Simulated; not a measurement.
# Cs2SbAgCl6, revPBE: a self-consistent calculation at fixed positions

Program: an electronic-structure code (development build), plane waves with its own PAW datasets. The cell is disordered. It was generated, and needn't be a real material.

## Input

Lengths are in Å, energies in eV and positions fractional. Keys for the starting density, mixing and convergence are left out.

```yaml
crystal:
  lattice:
    - [7.182194, -1.526819, 0.2253]
    - [-0.242618, 7.475563, 0.354793]
    - [0.194042, -0.994128, 6.073749]
  atoms:
    - { symbol: Cs, position: [0.209083, 0.511036, 0.042158] }
    - { symbol: Cs, position: [0.610821, 0.802063, 0.530468] }
    - { symbol: Sb, position: [0.865651, 0.436576, 0.605986] }
    - { symbol: Ag, position: [0.109416, 0.84355, 0.673011] }
    - { symbol: Cl, position: [0.482663, 0.967539, 0.068703] }
    - { symbol: Cl, position: [0.834179, 0.135507, 0.925528] }
    - { symbol: Cl, position: [0.545451, 0.25432, 0.853065] }
    - { symbol: Cl, position: [0.723293, 0.424839, 0.191891] }
    - { symbol: Cl, position: [0.973528, 0.91521, 0.118415] }
    - { symbol: Cl, position: [0.039266, 0.141312, 0.466547] }
kpoints:
  mp_grid: { grid: [3, 3, 3], shift: [0.5, 0.0, 0.0] }
magnetization:
  spin_polarized: false
scf:
  occupations: { method: cold, width: 0.115 }
  lower_state_search: "off"
hamiltonian:
  pseudopotentials: { kind: paw }
  xc: revpbe
basis:
  ecutwfc: 420
```

## Result

- Free energy: -31938.7050 eV per cell, -3193.8705 eV per atom (its zero depends on the PAW datasets)
- Energy extrapolated to zero smearing: -31938.7083 eV per cell
- Valence electrons: 94
- k-points at the start of the run: 14
- Spin: not polarised

Electrons near each atom are the smooth valence density's integral over a sphere (radii in Å: Cs 1.40, Sb 1.40, Ag 1.40, Cl 1.28). The spheres may overlap, only waves up to 11 Å⁻¹ are summed, and the values aren't ionic charges.

| Atom | Electrons |
|---|---|
| Cs 1 | 6.70 |
| Cs 2 | 6.70 |
| Sb 3 | 12.74 |
| Ag 4 | 17.79 |
| Cl 5 | 6.17 |
| Cl 6 | 6.15 |
| Cl 7 | 6.14 |
| Cl 8 | 6.14 |
| Cl 9 | 6.11 |
| Cl 10 | 6.14 |

Long-wave Fourier components of the smooth valence density, as its integral over the cell times exp(-iG·r), in electrons:

| h k l | d, Å | Re | Im |
|---|---|---|---|
| 0 1 0 | 7.240 | 6.69 | 2.49 |
| 1 0 0 | 7.118 | 20.8 | 8.65 |
| 0 0 1 | 6.102 | -2.80 | 16.3 |
| 1 -1 0 | 5.782 | -13.5 | -13.9 |
| 0 1 -1 | 4.904 | 8.09 | -10.9 |
| 1 0 1 | 4.801 | -10.1 | 7.53 |
| 1 1 0 | 4.578 | 16.6 | -5.05 |
| 1 -1 1 | 4.508 | 10.9 | -2.41 |
| 1 0 -1 | 4.481 | -16.3 | -12.3 |
| 0 1 1 | 4.459 | -0.93 | -4.77 |
| 1 -1 -1 | 3.943 | -15.2 | 15.2 |
| 1 1 -1 | 3.690 | 4.42 | 9.07 |
| 1 1 1 | 3.634 | -1.55 | 27.4 |
| 0 2 0 | 3.620 | 4.98 | 23.0 |

This state isn't known to be the ground state.
